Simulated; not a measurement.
# BaInGeH, r2SCAN: a self-consistent calculation at fixed positions

Program: an electronic-structure code (development build), plane waves with its own PAW datasets. The cell is a known structure type with other elements put in, then strained and with its atoms displaced. It was generated, and needn't be a real material.

## Input

Lengths are in Å, energies in eV and positions fractional. Keys for the starting density, mixing and convergence are left out.

```yaml
crystal:
  lattice:
    - [2.318665, 4.0779, 0.014493]
    - [-2.280386, 4.055799, -0.050658]
    - [0.078214, -0.025067, 5.605435]
  atoms:
    - { symbol: Ba, position: [0.999616, 0.009586, 0.000461] }
    - { symbol: In, position: [0.67184, 0.667131, 0.554643] }
    - { symbol: Ge, position: [0.327594, 0.337136, 0.45801] }
    - { symbol: H, position: [0.674, 0.653218, 0.87305] }
kpoints:
  mp_grid: { grid: [5, 5, 3], shift: [0.5, 0.5, 0.5] }
magnetization:
  spin_polarized: false
scf:
  occupations: { method: cold, width: 0.0581 }
  lower_state_search: "off"
hamiltonian:
  pseudopotentials: { kind: paw }
  xc: r2scan
basis:
  ecutwfc: 500
```

## Result

- Free energy: -15897.1799 eV per cell, -3974.2950 eV per atom (its zero depends on the PAW datasets)
- Energy extrapolated to zero smearing: -15897.1799 eV per cell
- Valence electrons: 38
- k-points at the start of the run: 38
- Spin: not polarised

Electrons near each atom are the smooth valence density's integral over a sphere (radii in Å: Ba 1.40, In 1.40, Ge 1.40, H 0.66). The spheres may overlap, only waves up to 11 Å⁻¹ are summed, and the values aren't ionic charges.

| Atom | Electrons |
|---|---|
| Ba 1 | 7.32 |
| In 2 | 11.56 |
| Ge 3 | 12.86 |
| H 4 | 0.69 |

Long-wave Fourier components of the smooth valence density, as its integral over the cell times exp(-iG·r), in electrons:

| h k l | d, Å | Re | Im |
|---|---|---|---|
| 0 0 1 | 5.604 | -14.6 | 1.03 |
| 1 1 0 | 4.067 | -5.98 | 0.71 |
| 1 0 0 | 4.019 | -4.97 | -0.97 |
| 0 1 0 | 3.986 | -5.88 | -1.15 |
| 1 1 -1 | 3.306 | 7.69 | -2.33 |
| 1 0 1 | 3.297 | 6.67 | 2.15 |
| 0 1 -1 | 3.293 | 17.7 | 2.27 |
| 1 1 1 | 3.277 | 17.9 | -3.03 |
| 1 0 -1 | 3.235 | 17.0 | 2.73 |
| 0 1 1 | 3.204 | 7.21 | 1.69 |
| 0 0 2 | 2.802 | 16.3 | 0.85 |
| 2 1 0 | 2.345 | 16.5 | -0.11 |
| 1 2 0 | 2.325 | 16.4 | -0.46 |
| 0 1 -2 | 2.324 | -10.1 | -1.49 |

This state isn't known to be the ground state.
